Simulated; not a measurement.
# Pr2Se6Nd2, a composed functional: a self-consistent calculation at fixed positions

Program: an electronic-structure code (development build), plane waves with its own PAW datasets. The cell is a known structure type with other elements put in, then strained and with its atoms displaced. It was generated, and needn't be a real material.

## Input

Lengths are in Å, energies in eV and positions fractional. Keys for the starting density, mixing and convergence are left out.

```yaml
crystal:
  lattice:
    - [4.040261, 0.004743, -0.019264]
    - [2.012421, -6.444656, 0.007811]
    - [0.047345, 0.026374, -9.645925]
  atoms:
    - { symbol: Pr, position: [0.776063, 0.447458, 0.748503] }
    - { symbol: Pr, position: [0.202774, 0.496362, 0.235156] }
    - { symbol: Se, position: [0.29358, 0.276904, 0.949445] }
    - { symbol: Se, position: [0.67328, 0.700365, 0.458768] }
    - { symbol: Se, position: [0.636383, 0.733489, 0.059477] }
    - { symbol: Se, position: [0.334331, 0.277861, 0.561921] }
    - { symbol: Nd, position: [0.010393, 0.994959, 0.026795] }
    - { symbol: Nd, position: [0.015175, 0.002749, 0.495602] }
    - { symbol: Se, position: [0.050229, 0.809389, 0.762938] }
    - { symbol: Se, position: [0.946414, 0.147825, 0.264905] }
kpoints:
  mp_grid: { grid: [5, 3, 2], shift: [0.5, 0.5, 0.0] }
magnetization:
  spin_polarized: false
scf:
  occupations: { method: fermi_dirac, width: 0.0757 }
  lower_state_search: "off"
hamiltonian:
  pseudopotentials: { kind: paw }
  xc:
    exchange: { pbe: { weight: 1.0, kappa: 1.221, mu: 0.1931 } }
    correlation: lyp
basis:
  ecutwfc: 420
```

## Result

- Free energy: -61175.4454 eV per cell, -6117.5445 eV per atom (its zero depends on the PAW datasets)
- Energy extrapolated to zero smearing: -61174.7854 eV per cell
- Valence electrons: 150
- k-points at the start of the run: 16
- Spin: not polarised

Electrons near each atom are the smooth valence density's integral over a sphere (radii in Å: Pr 1.40, Se 1.40, Nd 1.40). The spheres may overlap, only waves up to 11 Å⁻¹ are summed, and the values aren't ionic charges.

| Atom | Electrons |
|---|---|
| Pr 1 | 10.40 |
| Pr 2 | 10.38 |
| Se 3 | 15.23 |
| Se 4 | 15.12 |
| Se 5 | 15.26 |
| Se 6 | 15.25 |
| Nd 7 | 11.88 |
| Nd 8 | 11.80 |
| Se 9 | 15.10 |
| Se 10 | 15.47 |

Long-wave Fourier components of the smooth valence density, as its integral over the cell times exp(-iG·r), in electrons:

| h k l | d, Å | Re | Im |
|---|---|---|---|
| 0 0 1 | 9.646 | 0.44 | -1.31 |
| 0 1 0 | 6.447 | 5.83 | -1.83 |
| 0 1 -1 | 5.373 | 4.75 | 7.28 |
| 0 1 1 | 5.346 | -1.70 | -2.54 |
| 0 0 2 | 4.823 | 17.4 | -3.88 |
| 0 1 -2 | 3.872 | 10.4 | 1.17 |
| 1 0 0 | 3.858 | 20.4 | -3.25 |
| 1 1 0 | 3.853 | -4.17 | -3.51 |
| 0 1 2 | 3.852 | 12.7 | 2.36 |
| 1 0 1 | 3.595 | 8.54 | -5.86 |
| 1 1 1 | 3.587 | -14.8 | -1.79 |
| 1 0 -1 | 3.569 | -7.40 | -3.04 |
| 1 1 -1 | 3.568 | 10.9 | 2.81 |
| 0 2 0 | 3.224 | -28.4 | -0.25 |

This state isn't known to be the ground state.
